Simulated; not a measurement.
# InTlSe2, PBE: a self-consistent calculation at fixed positions

Program: an electronic-structure code (development build), plane waves with its own PAW datasets. The cell is a known structure type with other elements put in, at an estimated volume. It was generated, and needn't be a real material.

## Input

Lengths are in Å, energies in eV and positions fractional. Keys for the starting density, mixing and convergence are left out.

```yaml
crystal:
  lattice:
    - [0.0, -2.030339, 3.370588]
    - [0.971906, -1.782609, -3.370588]
    - [7.965346, 0.0, 0.0]
  atoms:
    - { symbol: In, position: [0.5, 0.0, 0.5] }
    - { symbol: Tl, position: [0.0, 0.0, 0.0] }
    - { symbol: Se, position: [0.77, 0.54, 0.69] }
    - { symbol: Se, position: [0.23, 0.46, 0.31] }
kpoints:
  mp_grid: { grid: [5, 6, 3], shift: [0.0, 0.0, 0.0] }
magnetization:
  spin_polarized: false
scf:
  occupations: { method: fermi_dirac, width: 0.1305 }
  lower_state_search: "off"
hamiltonian:
  pseudopotentials: { kind: paw }
  xc: pbe
basis:
  ecutwfc: 420
```

## Result

- Free energy: -27981.9213 eV per cell, -6995.4803 eV per atom (its zero depends on the PAW datasets)
- Energy extrapolated to zero smearing: -27981.9169 eV per cell
- Valence electrons: 58
- k-points at the start of the run: 46
- Spin: not polarised

Electrons near each atom are the smooth valence density's integral over a sphere (radii in Å: In 1.40, Tl 1.40, Se 1.40). The spheres may overlap, only waves up to 11 Å⁻¹ are summed, and the values aren't ionic charges.

| Atom | Electrons |
|---|---|
| In 1 | 11.49 |
| Tl 2 | 11.19 |
| Se 3 | 15.07 |
| Se 4 | 15.07 |

Long-wave Fourier components of the smooth valence density, as the integral over the cell of the density times exp(-iG·r), in electrons:

| h k l | d, Å | Re | Im |
|---|---|---|---|
| 0 0 1 | 7.635 | -11.2 | 0.00 |
| 0 0 2 | 3.817 | -0.71 | 0.00 |
| 0 1 1 | 3.371 | 2.44 | 0.00 |
| 1 -1 0 | 3.371 | 2.43 | 0.00 |
| 1 0 0 | 3.371 | 2.43 | 0.00 |
| 0 1 0 | 3.266 | -6.71 | 0.00 |
| 1 0 1 | 3.266 | -6.71 | 0.00 |
| 1 -1 -1 | 3.266 | -6.71 | 0.00 |
| 1 0 -1 | 2.928 | 33.0 | 0.00 |
| 1 -1 1 | 2.928 | 33.0 | 0.00 |
| 0 1 2 | 2.928 | 33.0 | 0.00 |
| 0 1 -1 | 2.734 | 11.3 | 0.00 |
| 1 0 2 | 2.734 | 11.3 | 0.00 |
| 1 -1 -2 | 2.734 | 11.3 | 0.00 |

This state isn't known to be the ground state.
